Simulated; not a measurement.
# Pd4, a composed functional: a self-consistent calculation at fixed positions

Program: an electronic-structure code (development build), plane waves with its own PAW datasets. The cell is strained, with displaced atoms. It was generated, and needn't be a real material.

## Input

Lengths are in Å, energies in eV and positions fractional. Keys for the starting density, mixing and convergence are left out.

```yaml
crystal:
  lattice:
    - [-1.879616, 3.80375, 1.95597]
    - [1.885005, -1.887116, 3.887813]
    - [2.013886, 1.978407, -0.018795]
  atoms:
    - { symbol: Pd, position: [0.958435, 0.912185, 0.058242] }
    - { symbol: Pd, position: [0.034355, 0.453079, 0.431808] }
    - { symbol: Pd, position: [0.472923, 0.764401, 0.761169] }
    - { symbol: Pd, position: [0.533063, 0.233599, 0.208089] }
kpoints:
  mp_grid: { grid: [4, 4, 7], shift: [0.0, 0.5, 0.0] }
magnetization:
  spin_polarized: false
scf:
  occupations: { method: fermi_dirac }
  lower_state_search: "off"
hamiltonian:
  pseudopotentials: { kind: paw }
  xc:
    exchange: { pbe: { weight: 1.0, kappa: 1.125, mu: 0.1874 } }
    correlation: pbe
basis:
  ecutwfc: 420
```

## Result

- Free energy: -27806.0804 eV per cell, -6951.5201 eV per atom (its zero depends on the PAW datasets)
- Energy extrapolated to zero smearing: -27805.9627 eV per cell
- Valence electrons: 72
- k-points at the start of the run: 56
- Spin: not polarised

Electrons near each atom are the smooth valence density's integral over a sphere (radii in Å: Pd 1.40). The spheres may overlap, only waves up to 11 Å⁻¹ are summed, and the values aren't ionic charges.

| Atom | Electrons |
|---|---|
| Pd 1 | 17.46 |
| Pd 2 | 17.40 |
| Pd 3 | 17.50 |
| Pd 4 | 17.38 |

Long-wave Fourier components of the smooth valence density, as its integral over the cell times exp(-iG·r), in electrons:

| h k l | d, Å | Re | Im |
|---|---|---|---|
| 0 1 0 | 4.663 | 1.31 | 3.48 |
| 1 0 0 | 4.435 | -0.31 | 1.18 |
| 1 -1 0 | 3.480 | -6.17 | 2.78 |
| 1 1 0 | 3.001 | -1.48 | 7.50 |
| 0 0 1 | 2.707 | 3.78 | -7.89 |
| 1 0 1 | 2.672 | 0.65 | -3.27 |
| 0 1 1 | 2.384 | -1.76 | 6.04 |
| 1 -1 1 | 2.368 | -1.77 | -7.71 |
| 0 2 0 | 2.332 | -6.18 | 12.9 |
| 0 1 -1 | 2.301 | 32.0 | 4.28 |
| 1 1 1 | 2.272 | 33.0 | 9.53 |
| 2 0 0 | 2.218 | 31.0 | 0.09 |
| 1 -2 0 | 2.202 | 27.1 | -12.9 |
| 2 -1 0 | 2.128 | 9.43 | 4.80 |

This state isn't known to be the ground state.
